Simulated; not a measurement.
# V8H4, r2SCAN: a self-consistent calculation at fixed positions

Program: an electronic-structure code (development build), plane waves with its own PAW datasets. The cell is strained, with displaced atoms. It was generated, and needn't be a real material.

## Input

Lengths are in Å, energies in eV and positions fractional. Keys for the starting density, mixing and convergence are left out.

```yaml
crystal:
  lattice:
    - [4.362129, 2.982177, -0.032987]
    - [4.328453, -2.932112, -0.123355]
    - [-1.686777, -1.555554, -4.296272]
  atoms:
    - { symbol: V, position: [0.003917, 0.996518, 0.005751] }
    - { symbol: V, position: [0.998807, 0.509312, 0.977484] }
    - { symbol: V, position: [0.503091, 0.004311, 0.004435] }
    - { symbol: V, position: [0.503553, 0.497711, 0.003425] }
    - { symbol: V, position: [0.494447, 0.255725, 0.486101] }
    - { symbol: V, position: [0.516248, 0.747212, 0.518066] }
    - { symbol: V, position: [0.002808, 0.244657, 0.516534] }
    - { symbol: V, position: [0.998744, 0.750129, 0.498544] }
    - { symbol: H, position: [0.745233, 0.366103, 0.73285] }
    - { symbol: H, position: [0.74167, 0.891992, 0.735323] }
    - { symbol: H, position: [0.261886, 0.364636, 0.761787] }
    - { symbol: H, position: [0.261107, 0.870687, 0.755575] }
kpoints:
  mp_grid: { grid: [4, 4, 4], shift: [0.5, 0.0, 0.0] }
magnetization:
  spin_polarized: false
scf:
  occupations: { method: gaussian, width: 0.0477 }
  lower_state_search: "off"
hamiltonian:
  pseudopotentials: { kind: paw }
  xc: r2scan
basis:
  ecutwfc: 500
```

## Result

- Free energy: -23401.0440 eV per cell, -1950.0870 eV per atom (its zero depends on the PAW datasets)
- Energy extrapolated to zero smearing: -23401.0398 eV per cell
- Valence electrons: 108
- k-points at the start of the run: 32
- Spin: not polarised

Electrons near each atom are the smooth valence density's integral over a sphere (radii in Å: V 1.40, H 0.66). The spheres may overlap, only waves up to 11 Å⁻¹ are summed, and the values aren't ionic charges.

| Atom | Electrons |
|---|---|
| V 1 | 12.63 |
| V 2 | 12.74 |
| V 3 | 12.74 |
| V 4 | 12.67 |
| V 5 | 12.72 |
| V 6 | 12.79 |
| V 7 | 12.73 |
| V 8 | 12.66 |
| H 9 | 0.84 |
| H 10 | 0.85 |
| H 11 | 0.84 |
| H 12 | 0.82 |

Long-wave Fourier components of the smooth valence density, as its integral over the cell times exp(-iG·r), in electrons:

| h k l | d, Å | Re | Im |
|---|---|---|---|
| 0 1 0 | 4.840 | -0.07 | 0.31 |
| 1 0 0 | 4.358 | -0.14 | 0.86 |
| 0 0 1 | 4.302 | -0.04 | 4.85 |
| 1 0 -1 | 4.176 | -0.07 | -2.69 |
| 1 1 0 | 4.073 | -0.70 | 0.96 |
| 1 1 -1 | 3.663 | -2.11 | 2.42 |
| 0 1 1 | 3.387 | -0.54 | -1.23 |
| 0 1 -1 | 3.067 | 0.97 | 1.74 |
| 1 -1 -1 | 2.823 | 0.62 | 0.20 |
| 1 -1 0 | 2.769 | 1.90 | -1.22 |
| 2 1 -1 | 2.599 | -0.69 | 1.26 |
| 1 2 0 | 2.554 | -0.03 | -1.34 |
| 1 1 1 | 2.547 | 2.76 | -0.68 |
| 1 0 1 | 2.531 | -0.24 | 1.05 |

This state isn't known to be the ground state.
